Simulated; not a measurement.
# LuO6RuBa2, PBE: a self-consistent calculation at fixed positions

Program: an electronic-structure code (development build), plane waves with its own PAW datasets. The cell is a slab in vacuum. It was generated, and needn't be a real material.

## Input

Lengths are in Å, energies in eV and positions fractional. Keys for the starting density, mixing and convergence are left out.

```yaml
crystal:
  lattice:
    - [6.004636, 0.0, 0.0]
    - [3.007715, 5.19439, 0.0]
    - [0.0, 0.0, 12.308376]
  atoms:
    - { symbol: Lu, position: [0.041437, 0.044888, 0.046297] }
    - { symbol: O, position: [0.864058, 0.388255, 0.153498] }
    - { symbol: O, position: [0.391199, 0.860762, 0.157285] }
    - { symbol: O, position: [0.554848, 0.017709, 0.340621] }
    - { symbol: O, position: [0.025922, 0.548859, 0.344198] }
    - { symbol: O, position: [0.545691, 0.537974, 0.338481] }
    - { symbol: O, position: [0.880415, 0.87101, 0.149252] }
    - { symbol: Ru, position: [0.710461, 0.718147, 0.243811] }
    - { symbol: Ba, position: [0.37667, 0.365487, 0.151278] }
    - { symbol: Ba, position: [0.046074, 0.039336, 0.347445] }
kpoints:
  mp_grid: { grid: [4, 4, 1], shift: [0.0, 0.0, 0.0] }
magnetization:
  spin_polarized: false
scf:
  occupations: { method: fermi_dirac }
  lower_state_search: "off"
hamiltonian:
  pseudopotentials: { kind: paw }
  xc: pbe
basis:
  ecutwfc: 420
```

## Result

- Free energy: -35916.2622 eV per cell, -3591.6262 eV per atom (its zero depends on the PAW datasets)
- Energy extrapolated to zero smearing: -35916.0933 eV per cell
- Valence electrons: 97
- k-points at the start of the run: 10
- Spin: not polarised

Electrons near each atom are the smooth valence density's integral over a sphere (radii in Å: Lu 1.40, O 0.95, Ru 1.40, Ba 1.40). The spheres may overlap, only waves up to 11 Å⁻¹ are summed, and the values aren't ionic charges.

| Atom | Electrons |
|---|---|
| Lu 1 | 22.91 |
| O 2 | 5.60 |
| O 3 | 5.62 |
| O 4 | 5.49 |
| O 5 | 5.45 |
| O 6 | 5.44 |
| O 7 | 5.62 |
| Ru 8 | 15.34 |
| Ba 9 | 7.33 |
| Ba 10 | 7.30 |

Long-wave Fourier components of the smooth valence density, as its integral over the cell times exp(-iG·r), in electrons:

| h k l | d, Å | Re | Im |
|---|---|---|---|
| 0 0 1 | 12.308 | 24.2 | -67.2 |
| 0 0 2 | 6.154 | -13.2 | -13.9 |
| 1 1 0 | 5.201 | 6.47 | -16.8 |
| 1 0 0 | 5.196 | 17.2 | 7.80 |
| 0 1 0 | 5.194 | 17.7 | 7.47 |
| 1 1 1 | 4.791 | 7.24 | -3.11 |
| 1 1 -1 | 4.791 | 25.3 | -15.6 |
| 1 0 1 | 4.787 | 29.3 | -7.06 |
| 1 0 -1 | 4.787 | 6.65 | -2.44 |
| 0 1 1 | 4.786 | 29.4 | -8.56 |
| 0 1 -1 | 4.786 | 6.61 | -2.40 |
| 0 0 3 | 4.103 | 11.6 | -13.2 |
| 1 1 2 | 3.972 | 19.2 | -11.1 |
| 1 1 -2 | 3.972 | 29.6 | 5.80 |

This state isn't known to be the ground state.
